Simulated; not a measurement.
# Cd2Cr4O8, PBE +U: a self-consistent calculation at fixed positions

Program: an electronic-structure code (development build), plane waves with its own PAW datasets. The cell matches entry 9012052 of the Crystallography Open Database, at 1.043 times its volume per atom.

## Input

Lengths are in Å, energies in eV and positions fractional. Keys for the starting density, mixing and convergence are left out.

```yaml
crystal:
  lattice:
    - [0.0, 4.35902875, 4.35902875]
    - [4.35902875, 0.0, 4.35902875]
    - [4.35902875, 4.35902875, 0.0]
  atoms:
    - { symbol: Cd, position: [0.0, 0.0, 0.0] }
    - { symbol: Cd, position: [0.25, 0.25, 0.25] }
    - { symbol: Cr, position: [0.625, 0.625, 0.625] }
    - { symbol: Cr, position: [0.125, 0.625, 0.625] }
    - { symbol: Cr, position: [0.625, 0.625, 0.125] }
    - { symbol: Cr, position: [0.625, 0.125, 0.625] }
    - { symbol: O, position: [0.3896, 0.3896, 0.3896] }
    - { symbol: O, position: [0.4188, 0.8604, 0.8604] }
    - { symbol: O, position: [0.3896, 0.3896, 0.8312] }
    - { symbol: O, position: [0.8604, 0.4188, 0.8604] }
    - { symbol: O, position: [0.8312, 0.3896, 0.3896] }
    - { symbol: O, position: [0.8604, 0.8604, 0.8604] }
    - { symbol: O, position: [0.3896, 0.8312, 0.3896] }
    - { symbol: O, position: [0.8604, 0.8604, 0.4188] }
kpoints:
  mp_grid: { grid: [4, 4, 4], shift: [0.0, 0.0, 0.0] }
magnetization:
  spin_polarized: true
scf:
  occupations: { method: gaussian, width: 0.0165 }
hamiltonian:
  pseudopotentials: { kind: paw }
  xc: pbe
  hubbard:
    projectors: all-electron-ortho-atomic
    sites: [{ species: Cr, l: d, u_eff: 6.55 }]
basis:
  ecutwfc: 420
```

## Result

- Free energy: -34549.9226 eV per cell, -2467.8516 eV per atom (its zero depends on the PAW datasets)
- Energy extrapolated to zero smearing: -34549.9226 eV per cell
- Valence electrons: 144
- k-points at the start of the run: 8
- Spin: collinear
- Total spin moment of the cell: about 12.0 μB

Electrons near each atom are the smooth valence density's integral over a sphere (radii in Å: Cd 1.40, Cr 1.40, O 0.95). The spheres may overlap, only waves up to 11 Å⁻¹ are summed, and the values aren't ionic charges. The spin moments are the program's own, from other spheres that don't overlap.

| Atom | Electrons | Spin moment, μB |
|---|---|---|
| Cd 1 | 18.99 | 0.00 |
| Cd 2 | 18.99 | 0.00 |
| Cr 3 | 13.56 | 2.64 |
| Cr 4 | 13.56 | 2.64 |
| Cr 5 | 13.56 | 2.64 |
| Cr 6 | 13.56 | 2.64 |
| O 7 | 5.73 | -0.10 |
| O 8 | 5.73 | -0.10 |
| O 9 | 5.73 | -0.10 |
| O 10 | 5.73 | -0.10 |
| O 11 | 5.73 | -0.10 |
| O 12 | 5.73 | -0.10 |
| O 13 | 5.73 | -0.10 |
| O 14 | 5.73 | -0.10 |

Long-wave Fourier components of the smooth valence density, as its integral over the cell times exp(-iG·r), in electrons:

| h k l | d, Å | Re | Im |
|---|---|---|---|
| 0 0 1 | 5.033 | -3.79 | 3.79 |
| 0 1 0 | 5.033 | -3.79 | 3.79 |
| 1 0 0 | 5.033 | -3.79 | 3.79 |
| 1 1 1 | 5.033 | -3.79 | -3.79 |
| 1 2 1 | 3.082 | 28.6 | 0.00 |
| 2 1 1 | 3.082 | 28.6 | 0.00 |
| 0 1 -1 | 3.082 | 28.6 | 0.00 |
| 1 0 -1 | 3.082 | 28.6 | 0.00 |
| 1 1 2 | 3.082 | 28.6 | 0.00 |
| 1 -1 0 | 3.082 | 28.6 | 0.00 |
| 1 2 2 | 2.629 | 23.1 | -23.1 |
| 2 1 2 | 2.629 | 23.1 | -23.1 |
| 0 1 2 | 2.629 | 23.1 | 23.1 |
| 0 2 1 | 2.629 | 23.1 | 23.1 |

This state isn't known to be the ground state.
